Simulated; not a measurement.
# Be6Ru2, r2SCAN +U: a self-consistent calculation at fixed positions

Program: an electronic-structure code (development build), plane waves with its own PAW datasets. The cell is a slab in vacuum. It was generated, and needn't be a real material.

## Input

Lengths are in Å, energies in eV and positions fractional. Keys for the starting density, mixing and convergence are left out.

```yaml
crystal:
  lattice:
    - [4.492137, 0.0, 0.0]
    - [-0.061604, -4.107281, 0.0]
    - [0.0, 0.0, 20.2913454]
  atoms:
    - { symbol: Be, position: [0.449215, 0.930343, 0.5811022] }
    - { symbol: Be, position: [0.937325, 0.76716, 0.4188978] }
    - { symbol: Be, position: [0.562741, 0.999365, 0.47362222] }
    - { symbol: Be, position: [0.984208, 0.256486, 0.43111662] }
    - { symbol: Be, position: [0.727013, 0.507738, 0.52227139] }
    - { symbol: Be, position: [0.282517, 0.501008, 0.53750184] }
    - { symbol: Ru, position: [0.012102, 0.987251, 0.52336615] }
    - { symbol: Ru, position: [0.45894, 0.476827, 0.43391244] }
kpoints:
  mp_grid: { grid: [4, 5, 1], shift: [0.5, 0.0, 0.0] }
magnetization:
  spin_polarized: false
scf:
  occupations: { method: fermi_dirac }
  lower_state_search: "off"
hamiltonian:
  pseudopotentials: { kind: paw }
  xc: r2scan
  hubbard:
    projectors: all-electron-ortho-atomic
    sites: [{ species: Ru, l: d, u: 2.38, j: 0.56 }]
efield:
  axis: 3
  dipole_correction: true
basis:
  ecutwfc: 500
```

## Result

- Free energy: -12333.3635 eV per cell, -1541.6704 eV per atom (its zero depends on the PAW datasets)
- Energy extrapolated to zero smearing: -12333.2986 eV per cell
- Valence electrons: 44
- k-points at the start of the run: 10
- Spin: not polarised

Electrons near each atom are the smooth valence density's integral over a sphere (radii in Å: Be 1.31, Ru 1.40). The spheres may overlap, only waves up to 11 Å⁻¹ are summed, and the values aren't ionic charges.

| Atom | Electrons |
|---|---|
| Be 1 | 1.67 |
| Be 2 | 1.95 |
| Be 3 | 2.42 |
| Be 4 | 2.29 |
| Be 5 | 2.31 |
| Be 6 | 2.19 |
| Ru 7 | 15.44 |
| Ru 8 | 15.38 |

Eigenvalues of the Hubbard occupation matrices (for one spin):

- Ru 7 4d: 0.77 0.81 0.83 0.86 0.87
- Ru 8 4d: 0.76 0.78 0.84 0.86 0.89

Long-wave Fourier components of the smooth valence density, as its integral over the cell times exp(-iG·r), in electrons:

| h k l | d, Å | Re | Im |
|---|---|---|---|
| 0 0 1 | 20.291 | -41.0 | -4.49 |
| 0 0 2 | 10.146 | 33.0 | 7.48 |
| 0 0 3 | 6.764 | -22.3 | -8.09 |
| 0 0 4 | 5.073 | 11.6 | 6.25 |
| 1 0 0 | 4.492 | 0.16 | -3.48 |
| 1 0 1 | 4.386 | -1.50 | 8.68 |
| 1 0 -1 | 4.386 | -0.38 | -2.30 |
| 0 1 0 | 4.107 | -0.10 | -0.36 |
| 1 0 2 | 4.107 | 4.09 | -12.5 |
| 1 0 -2 | 4.107 | 2.03 | 7.75 |
| 0 0 5 | 4.058 | -3.00 | -2.60 |
| 0 1 1 | 4.026 | -1.73 | 6.60 |
| 0 1 -1 | 4.026 | 0.29 | -6.02 |
| 0 1 2 | 3.807 | 4.75 | -11.5 |

This state isn't known to be the ground state.
